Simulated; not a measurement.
# O6Sr4Cu2, PBE +U: a self-consistent calculation at fixed positions

Program: an electronic-structure code (development build), plane waves with its own PAW datasets. The cell matches entry 1530992 of the Crystallography Open Database, at 0.990 times its volume per atom.

## Input

Lengths are in Å, energies in eV and positions fractional. Keys for the starting density, mixing and convergence are left out.

```yaml
crystal:
  lattice:
    - [-6.33623845, 1.95120249, 1.74556361]
    - [12.67247691, -3.90240497, 3.49112722]
    - [6.33623845, 1.95120249, -1.74556361]
  atoms:
    - { symbol: O, position: [0.0, 0.0, 0.0] }
    - { symbol: O, position: [0.0, 0.5, 0.0] }
    - { symbol: Sr, position: [0.5, 0.17605, 0.8521] }
    - { symbol: Sr, position: [0.5, 0.67605, 0.8521] }
    - { symbol: Sr, position: [0.5, 0.32395, 0.1479] }
    - { symbol: Sr, position: [0.5, 0.82395, 0.1479] }
    - { symbol: Cu, position: [0.5, 0.0, 0.5], spin: 1.0 }
    - { symbol: Cu, position: [0.5, 0.5, 0.5], spin: -1.0 }
    - { symbol: O, position: [0.5, 0.07735, 0.6547] }
    - { symbol: O, position: [0.5, 0.57735, 0.6547] }
    - { symbol: O, position: [0.5, 0.42265, 0.3453] }
    - { symbol: O, position: [0.5, 0.92265, 0.3453] }
kpoints:
  mp_grid: { grid: [7, 3, 5], shift: [0.5, 0.5, 0.5] }
magnetization:
  spin_polarized: true
scf:
  occupations: { method: fermi_dirac }
hamiltonian:
  pseudopotentials: { kind: paw }
  xc: pbe
  hubbard:
    projectors: all-electron-ortho-atomic
    sites: [{ species: Cu, l: d, u: 2.26, j: 0.75 }]
total_charge: -1
basis:
  ecutwfc: 420
```

## Result

- Free energy: -30830.1960 eV per cell, -2569.1830 eV per atom (its zero depends on the PAW datasets)
- Energy extrapolated to zero smearing: -30830.1692 eV per cell
- Valence electrons: 115
- k-points at the start of the run: 53
- Spin: collinear
- Total spin moment of the cell: about 0.0 μB

Electrons near each atom are the smooth valence density's integral over a sphere (radii in Å: O 0.95, Sr 1.40, Cu 1.40). The spheres may overlap, only waves up to 11 Å⁻¹ are summed, and the values aren't ionic charges. The spin moments are the program's own, from other spheres that don't overlap.

| Atom | Electrons | Spin moment, μB |
|---|---|---|
| O 1 | 5.71 | 0.07 |
| O 2 | 5.71 | -0.07 |
| Sr 3 | 8.19 | 0.00 |
| Sr 4 | 8.19 | 0.00 |
| Sr 5 | 8.19 | 0.00 |
| Sr 6 | 8.19 | 0.00 |
| Cu 7 | 19.24 | 0.27 |
| Cu 8 | 19.24 | -0.27 |
| O 9 | 5.67 | 0.05 |
| O 10 | 5.67 | -0.05 |
| O 11 | 5.67 | -0.05 |
| O 12 | 5.67 | 0.05 |

Long-wave Fourier components of the smooth valence density, as its integral over the cell times exp(-iG·r), in electrons:

| h k l | d, Å | Re | Im |
|---|---|---|---|
| 1 -2 -1 | 6.336 | 29.4 | 0.00 |
| 0 0 1 | 3.730 | -18.8 | 0.00 |
| 1 -2 0 | 3.730 | -18.8 | 0.00 |
| 0 2 0 | 3.366 | 38.5 | 0.00 |
| 1 0 -1 | 3.366 | 38.5 | 0.00 |
| 2 -4 -2 | 3.168 | 8.46 | 0.00 |
| 1 -2 -2 | 2.866 | -18.9 | 0.00 |
| 2 -4 -1 | 2.866 | -18.9 | 0.00 |
| 1 -4 -1 | 2.691 | 34.8 | 0.00 |
| 2 -2 -2 | 2.691 | 34.8 | 0.00 |
| 0 2 -1 | 2.602 | -50.8 | 0.00 |
| 1 0 0 | 2.602 | -50.8 | 0.00 |
| 1 -4 0 | 2.407 | -8.77 | 0.00 |
| 0 2 1 | 2.407 | -8.77 | 0.00 |

This state isn't known to be the ground state.
